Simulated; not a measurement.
# SnLaP2S7, RPBE: a self-consistent calculation at fixed positions

Program: an electronic-structure code (development build), plane waves with its own PAW datasets. The cell is a known structure type with other elements put in, at an estimated volume. It was generated, and needn't be a real material.

## Input

Lengths are in Å, energies in eV and positions fractional. Keys for the starting density, mixing and convergence are left out.

```yaml
crystal:
  lattice:
    - [4.298313, 4.838568, 0.0]
    - [4.298313, -4.838568, 0.0]
    - [0.883874, 0.0, -6.304283]
  atoms:
    - { symbol: Sn, position: [0.5, 0.5, 0.0] }
    - { symbol: La, position: [0.0962, 0.9038, 0.5] }
    - { symbol: P, position: [0.0484, 0.3548, 0.9204] }
    - { symbol: P, position: [0.6452, 0.9516, 0.0796] }
    - { symbol: S, position: [0.8191, 0.4725, 0.769] }
    - { symbol: S, position: [0.5275, 0.1809, 0.231] }
    - { symbol: S, position: [0.5124, 0.8556, 0.8219] }
    - { symbol: S, position: [0.1444, 0.4876, 0.1781] }
    - { symbol: S, position: [0.3128, 0.3676, 0.7164] }
    - { symbol: S, position: [0.6324, 0.6872, 0.2836] }
    - { symbol: S, position: [0.9772, 0.0228, 0.0] }
kpoints:
  mp_grid: { grid: [3, 3, 3], shift: [0.0, 0.0, 0.5] }
magnetization:
  spin_polarized: false
scf:
  occupations: { method: fermi_dirac, width: 0.0428 }
  lower_state_search: "off"
hamiltonian:
  pseudopotentials: { kind: paw }
  xc: rpbe
basis:
  ecutwfc: 420
```

## Result

- Free energy: -20150.9897 eV per cell, -1831.9082 eV per atom (its zero depends on the PAW datasets)
- Energy extrapolated to zero smearing: -20150.9691 eV per cell
- Valence electrons: 77
- k-points at the start of the run: 10
- Spin: not polarised

Electrons near each atom are the smooth valence density's integral over a sphere (radii in Å: Sn 1.40, La 1.40, P 1.39, S 1.32). The spheres may overlap, only waves up to 11 Å⁻¹ are summed, and the values aren't ionic charges.

| Atom | Electrons |
|---|---|
| Sn 1 | 12.65 |
| La 2 | 8.05 |
| P 3 | 5.59 |
| P 4 | 5.59 |
| S 5 | 5.55 |
| S 6 | 5.55 |
| S 7 | 5.55 |
| S 8 | 5.55 |
| S 9 | 5.54 |
| S 10 | 5.54 |
| S 11 | 5.52 |

Long-wave Fourier components of the smooth valence density, as its integral over the cell times exp(-iG·r), in electrons:

| h k l | d, Å | Re | Im |
|---|---|---|---|
| 0 1 0 | 6.392 | -9.07 | 1.15 |
| 1 0 0 | 6.392 | -9.07 | -1.15 |
| 0 0 1 | 6.304 | 19.0 | 0.00 |
| 1 -1 0 | 4.839 | 13.6 | 3.91 |
| 0 1 1 | 4.742 | -9.07 | -8.46 |
| 1 0 1 | 4.742 | -9.07 | 8.46 |
| 0 1 -1 | 4.271 | -12.6 | -1.64 |
| 1 0 -1 | 4.271 | -12.6 | 1.64 |
| 1 1 0 | 4.257 | 4.64 | 0.00 |
| 1 -1 1 | 3.838 | 6.03 | 11.7 |
| 1 -1 -1 | 3.838 | 6.03 | 11.7 |
| 1 1 1 | 3.780 | 9.08 | 0.00 |
| 1 1 -1 | 3.321 | -2.68 | 0.00 |
| 0 2 0 | 3.196 | 14.6 | 9.02 |

This state isn't known to be the ground state.
